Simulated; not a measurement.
# BaH2I2, r2SCAN: a self-consistent calculation at fixed positions

Program: an electronic-structure code (development build), plane waves with its own PAW datasets. The cell is a crystal's, with a point defect. It was generated, and needn't be a real material.

## Input

Lengths are in Å, energies in eV and positions fractional. Keys for the starting density, mixing and convergence are left out.

```yaml
crystal:
  lattice:
    - [4.810821, 0.010304, -0.024016]
    - [0.010304, 4.808787, -0.000366]
    - [-0.039134, -0.000596, 7.83388]
  atoms:
    - { symbol: Ba, position: [0.504422, 0.00372, 0.803859] }
    - { symbol: H, position: [0.001849, 0.997961, 0.990286] }
    - { symbol: H, position: [0.496957, 0.504254, 0.001945] }
    - { symbol: I, position: [0.9989, 0.501753, 0.675106] }
    - { symbol: I, position: [0.49136, 0.998164, 0.317426] }
kpoints:
  mp_grid: { grid: [4, 4, 3], shift: [0.0, 0.5, 0.5] }
magnetization:
  spin_polarized: false
scf:
  occupations: { method: fermi_dirac, width: 0.014 }
  lower_state_search: "off"
hamiltonian:
  pseudopotentials: { kind: paw }
  xc: r2scan
basis:
  ecutwfc: 500
```

## Result

- Free energy: -21052.6815 eV per cell, -4210.5363 eV per atom (its zero depends on the PAW datasets)
- Energy extrapolated to zero smearing: -21052.6787 eV per cell
- Valence electrons: 46
- k-points at the start of the run: 24
- Spin: not polarised

Electrons near each atom are the smooth valence density's integral over a sphere (radii in Å: Ba 1.40, H 0.66, I 1.40). The spheres may overlap, only waves up to 11 Å⁻¹ are summed, and the values aren't ionic charges.

| Atom | Electrons |
|---|---|
| Ba 1 | 7.30 |
| H 2 | 0.51 |
| H 3 | 0.50 |
| I 4 | 15.07 |
| I 5 | 14.94 |

Long-wave Fourier components of the smooth valence density, as its integral over the cell times exp(-iG·r), in electrons:

| h k l | d, Å | Re | Im |
|---|---|---|---|
| 0 0 1 | 7.834 | -8.79 | 7.27 |
| 1 0 0 | 4.811 | -5.96 | -0.50 |
| 0 1 0 | 4.809 | 6.03 | 0.20 |
| 1 0 -1 | 4.118 | -1.40 | -17.5 |
| 0 1 -1 | 4.098 | 2.12 | 17.5 |
| 0 1 1 | 4.098 | 2.37 | -17.8 |
| 1 0 1 | 4.081 | -3.05 | 18.0 |
| 0 0 2 | 3.917 | -17.7 | 2.57 |
| 1 1 0 | 3.408 | -24.9 | -0.48 |
| 1 -1 0 | 3.394 | -24.9 | -0.64 |
| 1 1 -1 | 3.134 | 10.0 | 3.58 |
| 1 -1 -1 | 3.122 | 9.43 | 3.51 |
| 1 1 1 | 3.117 | 8.33 | -2.91 |
| 1 -1 1 | 3.106 | 8.90 | -2.91 |

This state isn't known to be the ground state.
